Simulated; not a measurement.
# Pt6Na2Bi2, PBE: a self-consistent calculation at fixed positions

Program: an electronic-structure code (development build), plane waves with its own PAW datasets. The cell is a known structure type with other elements put in, at an estimated volume. It was generated, and needn't be a real material.

## Input

Lengths are in Å, energies in eV and positions fractional. Keys for the starting density, mixing and convergence are left out.

```yaml
crystal:
  lattice:
    - [3.042002, 5.268901, 0.0]
    - [-3.042002, 5.268901, 0.0]
    - [-3.042002, 1.756297, 5.84327]
  atoms:
    - { symbol: Pt, position: [0.436, 0.758, 0.288] }
    - { symbol: Pt, position: [0.806, 0.148, 0.288] }
    - { symbol: Pt, position: [0.046, 0.518, 0.288] }
    - { symbol: Pt, position: [0.564, 0.242, 0.712] }
    - { symbol: Pt, position: [0.194, 0.852, 0.712] }
    - { symbol: Pt, position: [0.954, 0.482, 0.712] }
    - { symbol: Na, position: [0.36, 0.28, 0.08] }
    - { symbol: Na, position: [0.64, 0.72, 0.92] }
    - { symbol: Bi, position: [0.16, 0.68, 0.48] }
    - { symbol: Bi, position: [0.84, 0.32, 0.52] }
kpoints:
  mp_grid: { grid: [4, 4, 3], shift: [0.0, 0.5, 0.0] }
magnetization:
  spin_polarized: false
scf:
  occupations: { method: gaussian, width: 0.054 }
  lower_state_search: "off"
hamiltonian:
  pseudopotentials: { kind: paw }
  xc: pbe
basis:
  ecutwfc: 420
```

## Result

- Free energy: -102881.8691 eV per cell, -10288.1869 eV per atom (its zero depends on the PAW datasets)
- Energy extrapolated to zero smearing: -102881.8657 eV per cell
- Valence electrons: 156
- k-points at the start of the run: 24
- Spin: not polarised

Electrons near each atom are the smooth valence density's integral over a sphere (radii in Å: Pt 1.40, Na 1.40, Bi 1.40). The spheres may overlap, only waves up to 11 Å⁻¹ are summed, and the values aren't ionic charges.

| Atom | Electrons |
|---|---|
| Pt 1 | 17.52 |
| Pt 2 | 17.52 |
| Pt 3 | 17.52 |
| Pt 4 | 17.52 |
| Pt 5 | 17.52 |
| Pt 6 | 17.52 |
| Na 7 | 8.67 |
| Na 8 | 8.67 |
| Bi 9 | 14.77 |
| Bi 10 | 14.77 |

Long-wave Fourier components of the smooth valence density, as its integral over the cell times exp(-iG·r), in electrons:

| h k l | d, Å | Re | Im |
|---|---|---|---|
| 0 0 1 | 5.843 | -32.5 | 0.00 |
| 0 1 1 | 5.046 | 13.8 | 0.00 |
| 1 0 0 | 5.046 | 13.8 | 0.00 |
| 1 1 0 | 5.046 | 13.8 | 0.00 |
| 0 1 0 | 4.516 | -22.0 | 0.00 |
| 1 0 -1 | 4.516 | -22.0 | 0.00 |
| 1 1 1 | 4.516 | -22.0 | 0.00 |
| 0 1 2 | 3.369 | -20.1 | 0.00 |
| 1 0 1 | 3.369 | -20.1 | 0.00 |
| 1 1 -1 | 3.369 | -20.1 | 0.00 |
| 1 2 1 | 3.042 | -1.42 | 0.00 |
| 1 -1 -1 | 3.042 | -1.42 | 0.00 |
| 2 1 0 | 3.042 | -1.43 | 0.00 |
| 0 0 2 | 2.922 | -34.5 | 0.00 |

This state isn't known to be the ground state.
